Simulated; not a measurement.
# Yb4Rh4Al4, PBE: a self-consistent calculation at fixed positions

Program: an electronic-structure code (development build), plane waves with its own PAW datasets. The cell matches entry 8101624 of the Crystallography Open Database, at 0.974 times its volume per atom.

## Input

Lengths are in Å, energies in eV and positions fractional. Keys for the starting density, mixing and convergence are left out.

```yaml
crystal:
  lattice:
    - [6.701887, 0.0, 0.0]
    - [0.0, 4.089926, 0.0]
    - [0.0, 0.0, 7.82399]
  atoms:
    - { symbol: Yb, position: [0.03427, 0.25, 0.67825] }
    - { symbol: Yb, position: [0.46573, 0.75, 0.17825] }
    - { symbol: Yb, position: [0.53427, 0.25, 0.82175] }
    - { symbol: Yb, position: [0.96573, 0.75, 0.32175] }
    - { symbol: Rh, position: [0.2647, 0.25, 0.37582] }
    - { symbol: Rh, position: [0.2353, 0.75, 0.87582] }
    - { symbol: Rh, position: [0.7647, 0.25, 0.12418] }
    - { symbol: Rh, position: [0.7353, 0.75, 0.62418] }
    - { symbol: Al, position: [0.13678, 0.25, 0.05922] }
    - { symbol: Al, position: [0.36322, 0.75, 0.55922] }
    - { symbol: Al, position: [0.63678, 0.25, 0.44078] }
    - { symbol: Al, position: [0.86322, 0.75, 0.94078] }
kpoints:
  mp_grid: { grid: [3, 5, 3], shift: [0.5, 0.0, 0.5] }
magnetization:
  spin_polarized: false
scf:
  occupations: { method: fermi_dirac }
  lower_state_search: "off"
hamiltonian:
  pseudopotentials: { kind: paw }
  xc: pbe
basis:
  ecutwfc: 420
```

## Result

- Free energy: -82950.9058 eV per cell, -6912.5755 eV per atom (its zero depends on the PAW datasets)
- Energy extrapolated to zero smearing: -82950.6413 eV per cell
- Valence electrons: 176
- k-points at the start of the run: 12
- Spin: not polarised

Electrons near each atom are the smooth valence density's integral over a sphere (radii in Å: Yb 1.40, Rh 1.40, Al 1.40). The spheres may overlap, only waves up to 11 Å⁻¹ are summed, and the values aren't ionic charges.

| Atom | Electrons |
|---|---|
| Yb 1 | 22.21 |
| Yb 2 | 22.21 |
| Yb 3 | 22.21 |
| Yb 4 | 22.21 |
| Rh 5 | 16.49 |
| Rh 6 | 16.49 |
| Rh 7 | 16.49 |
| Rh 8 | 16.49 |
| Al 9 | 2.34 |
| Al 10 | 2.34 |
| Al 11 | 2.34 |
| Al 12 | 2.34 |

Long-wave Fourier components of the smooth valence density, as its integral over the cell times exp(-iG·r), in electrons:

| h k l | d, Å | Re | Im |
|---|---|---|---|
| 1 0 1 | 5.090 | -27.0 | 0.00 |
| 1 0 -1 | 5.090 | -27.0 | 0.00 |
| 0 0 2 | 3.912 | -42.7 | 0.00 |
| 0 1 1 | 3.625 | 29.2 | 0.00 |
| 0 1 -1 | 3.625 | -29.2 | 0.00 |
| 1 0 2 | 3.378 | 33.6 | 0.00 |
| 1 0 -2 | 3.378 | -33.6 | 0.00 |
| 2 0 0 | 3.351 | 16.9 | 0.00 |
| 1 1 1 | 3.188 | 36.5 | 0.00 |
| 1 1 -1 | 3.188 | 36.5 | 0.00 |
| 1 -1 1 | 3.188 | -36.5 | 0.00 |
| 1 -1 -1 | 3.188 | -36.5 | 0.00 |
| 2 0 1 | 3.080 | 30.0 | 0.00 |
| 2 0 -1 | 3.080 | -30.0 | 0.00 |

This state isn't known to be the ground state.
